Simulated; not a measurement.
# Na2B2P8, a composed functional: a self-consistent calculation at fixed positions

Program: an electronic-structure code (development build), plane waves with its own PAW datasets. The cell is a known structure type with other elements put in, at an estimated volume. It was generated, and needn't be a real material.

## Input

Lengths are in Å, energies in eV and positions fractional. Keys for the starting density, mixing and convergence are left out.

```yaml
crystal:
  lattice:
    - [3.768797, 3.451883, 0.0]
    - [3.768797, -3.451883, 0.0]
    - [0.0, 0.0, -7.487762]
  atoms:
    - { symbol: Na, position: [0.6552, 0.3448, 0.75] }
    - { symbol: Na, position: [0.3448, 0.6552, 0.25] }
    - { symbol: B, position: [0.1608, 0.8392, 0.75] }
    - { symbol: B, position: [0.8392, 0.1608, 0.25] }
    - { symbol: P, position: [0.292, 0.708, 0.9154] }
    - { symbol: P, position: [0.708, 0.292, 0.4154] }
    - { symbol: P, position: [0.708, 0.292, 0.0846] }
    - { symbol: P, position: [0.292, 0.708, 0.5846] }
    - { symbol: P, position: [0.1956, 0.1332, 0.75] }
    - { symbol: P, position: [0.8044, 0.8668, 0.25] }
    - { symbol: P, position: [0.1332, 0.1956, 0.25] }
    - { symbol: P, position: [0.8668, 0.8044, 0.75] }
kpoints:
  mp_grid: { grid: [4, 4, 3], shift: [0.0, 0.0, 0.5] }
magnetization:
  spin_polarized: false
scf:
  occupations: { method: fermi_dirac }
  lower_state_search: "off"
hamiltonian:
  pseudopotentials: { kind: paw }
  xc: { exchange: r2scan, correlation: pbe }
basis:
  ecutwfc: 500
```

## Result

- Free energy: -9338.6240 eV per cell, -778.2187 eV per atom (its zero depends on the PAW datasets)
- Energy extrapolated to zero smearing: -9338.5267 eV per cell
- Valence electrons: 64
- k-points at the start of the run: 14
- Spin: not polarised

Electrons near each atom are the smooth valence density's integral over a sphere (radii in Å: Na 1.40, B 1.15, P 1.39). The spheres may overlap, only waves up to 11 Å⁻¹ are summed, and the values aren't ionic charges.

| Atom | Electrons |
|---|---|
| Na 1 | 8.64 |
| Na 2 | 8.64 |
| B 3 | 5.64 |
| B 4 | 5.64 |
| P 5 | 5.07 |
| P 6 | 5.07 |
| P 7 | 5.07 |
| P 8 | 5.07 |
| P 9 | 5.05 |
| P 10 | 5.05 |
| P 11 | 5.05 |
| P 12 | 5.05 |

Long-wave Fourier components of the smooth valence density, as its integral over the cell times exp(-iG·r), in electrons:

| h k l | d, Å | Re | Im |
|---|---|---|---|
| 0 1 0 | 5.091 | -2.93 | 0.00 |
| 1 0 0 | 5.091 | -2.93 | 0.00 |
| 0 1 1 | 4.210 | 1.87 | 0.00 |
| 0 1 -1 | 4.210 | -1.87 | 0.00 |
| 1 0 1 | 4.210 | -1.87 | 0.00 |
| 1 0 -1 | 4.210 | 1.87 | 0.00 |
| 1 1 0 | 3.769 | 23.9 | 0.00 |
| 0 0 2 | 3.744 | -23.6 | 0.00 |
| 1 -1 0 | 3.452 | -6.36 | 0.00 |
| 1 -1 1 | 3.135 | 16.8 | 0.00 |
| 1 -1 -1 | 3.135 | -16.8 | 0.00 |
| 0 1 2 | 3.016 | 1.22 | 0.00 |
| 0 1 -2 | 3.016 | 1.22 | 0.00 |
| 1 0 2 | 3.016 | 1.22 | 0.00 |

This state isn't known to be the ground state.
